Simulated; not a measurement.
# HB2O6Mg, a composed functional: a self-consistent calculation at fixed positions

Program: an electronic-structure code (development build), plane waves with its own PAW datasets. The cell is a known structure type with other elements put in, at an estimated volume. It was generated, and needn't be a real material.

## Input

Lengths are in Å, energies in eV and positions fractional. Keys for the starting density, mixing and convergence are left out.

```yaml
crystal:
  lattice:
    - [2.207676, 3.823805, 0.0]
    - [-2.207676, 3.823805, 0.0]
    - [-2.207676, 1.274599, 4.668313]
  atoms:
    - { symbol: H, position: [0.5, 0.0, 0.5] }
    - { symbol: B, position: [0.27, 0.46, 0.81] }
    - { symbol: B, position: [0.73, 0.54, 0.19] }
    - { symbol: O, position: [0.524, 0.243, 0.735] }
    - { symbol: O, position: [0.233, 0.789, 0.735] }
    - { symbol: O, position: [0.978, 0.498, 0.735] }
    - { symbol: O, position: [0.476, 0.757, 0.265] }
    - { symbol: O, position: [0.767, 0.211, 0.265] }
    - { symbol: O, position: [0.022, 0.502, 0.265] }
    - { symbol: Mg, position: [0.0, 0.0, 0.0] }
kpoints:
  mp_grid: { grid: [5, 5, 4], shift: [0.0, 0.0, 0.0] }
magnetization:
  spin_polarized: false
scf:
  occupations: { method: fermi_dirac, width: 0.0697 }
  lower_state_search: "off"
hamiltonian:
  pseudopotentials: { kind: paw }
  xc: { exchange: r2scan, correlation: pbe }
basis:
  ecutwfc: 500
```

## Result

- Free energy: -5658.9605 eV per cell, -565.8961 eV per atom (its zero depends on the PAW datasets)
- Energy extrapolated to zero smearing: -5658.9205 eV per cell
- Valence electrons: 53
- k-points at the start of the run: 51
- Spin: not polarised

Electrons near each atom are the smooth valence density's integral over a sphere (radii in Å: H 0.66, B 1.15, O 0.95, Mg 1.40). The spheres may overlap, only waves up to 11 Å⁻¹ are summed, and the values aren't ionic charges.

| Atom | Electrons |
|---|---|
| H 1 | 0.26 |
| B 2 | 7.11 |
| B 3 | 7.11 |
| O 4 | 5.90 |
| O 5 | 5.90 |
| O 6 | 5.90 |
| O 7 | 5.90 |
| O 8 | 5.90 |
| O 9 | 5.90 |
| Mg 10 | 10.07 |

Long-wave Fourier components of the smooth valence density, as its integral over the cell times exp(-iG·r), in electrons:

| h k l | d, Å | Re | Im |
|---|---|---|---|
| 0 0 1 | 4.668 | 5.98 | 0.00 |
| 0 1 1 | 3.689 | 7.94 | 0.00 |
| 1 1 0 | 3.689 | 7.94 | 0.00 |
| 1 0 0 | 3.689 | 7.94 | 0.00 |
| 1 1 1 | 3.356 | -1.62 | 0.00 |
| 1 0 -1 | 3.356 | -1.62 | 0.00 |
| 0 1 0 | 3.356 | -1.62 | 0.00 |
| 0 1 2 | 2.582 | 14.3 | 0.00 |
| 1 1 -1 | 2.582 | 14.3 | 0.00 |
| 1 0 1 | 2.582 | 14.3 | 0.00 |
| 0 0 2 | 2.334 | -16.2 | 0.00 |
| 1 1 2 | 2.260 | 5.34 | 0.00 |
| 1 0 -2 | 2.260 | 5.34 | 0.00 |
| 0 1 -1 | 2.260 | 5.34 | 0.00 |

This state isn't known to be the ground state.
